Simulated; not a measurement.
# Sn2CeAg2, r2SCAN: a self-consistent calculation at fixed positions

Program: an electronic-structure code (development build), plane waves with its own PAW datasets. The cell is a known structure type with other elements put in, then strained and with its atoms displaced. It was generated, and needn't be a real material.

## Input

Lengths are in Å, energies in eV and positions fractional. Keys for the starting density, mixing and convergence are left out.

```yaml
crystal:
  lattice:
    - [0.06, 4.476102, 0.024643]
    - [4.452064, 0.06, 0.05363]
    - [2.18756, 2.236589, -5.236514]
  atoms:
    - { symbol: Sn, position: [0.380369, 0.371752, 0.239349] }
    - { symbol: Sn, position: [0.626178, 0.621574, 0.760826] }
    - { symbol: Ce, position: [0.99291, 0.008118, 0.00493] }
    - { symbol: Ag, position: [0.755922, 0.260632, 0.49949] }
    - { symbol: Ag, position: [0.247641, 0.760047, 0.491992] }
kpoints:
  mp_grid: { grid: [4, 4, 4], shift: [0.0, 0.0, 0.0] }
magnetization:
  spin_polarized: false
scf:
  occupations: { method: methfessel_paxton, width: 0.1591 }
  lower_state_search: standard
hamiltonian:
  pseudopotentials: { kind: paw }
  xc: r2scan
basis:
  ecutwfc: 500
```

## Result

- Free energy: -33875.5495 eV per cell, -6775.1099 eV per atom (its zero depends on the PAW datasets)
- Energy extrapolated to zero smearing: -33875.5553 eV per cell
- Valence electrons: 78
- k-points at the start of the run: 36
- Spin: not polarised

Electrons near each atom are the smooth valence density's integral over a sphere (radii in Å: Sn 1.40, Ce 1.40, Ag 1.40). The spheres may overlap, only waves up to 11 Å⁻¹ are summed, and the values aren't ionic charges.

| Atom | Electrons |
|---|---|
| Sn 1 | 12.69 |
| Sn 2 | 12.66 |
| Ce 3 | 9.28 |
| Ag 4 | 18.39 |
| Ag 5 | 18.39 |

Long-wave Fourier components of the smooth valence density, as its integral over the cell times exp(-iG·r), in electrons:

| h k l | d, Å | Re | Im |
|---|---|---|---|
| 0 0 1 | 5.274 | -22.9 | -1.15 |
| 0 1 0 | 4.137 | -7.68 | -0.66 |
| 1 0 0 | 4.136 | -7.02 | 0.61 |
| 1 0 1 | 4.103 | -9.86 | 0.39 |
| 0 1 1 | 4.064 | -7.78 | -0.91 |
| 1 1 1 | 3.198 | -4.20 | 1.12 |
| 1 -1 0 | 3.114 | -4.40 | -1.64 |
| 0 1 -1 | 2.793 | 13.5 | 0.18 |
| 1 0 -1 | 2.780 | 13.7 | 0.11 |
| 1 1 0 | 2.766 | 27.7 | -1.83 |
| 1 0 2 | 2.750 | 14.9 | -0.20 |
| 0 1 2 | 2.726 | 11.6 | -0.24 |
| 1 1 2 | 2.704 | 28.7 | -0.78 |
| 1 -1 1 | 2.693 | 27.5 | 2.07 |

This state isn't known to be the ground state.
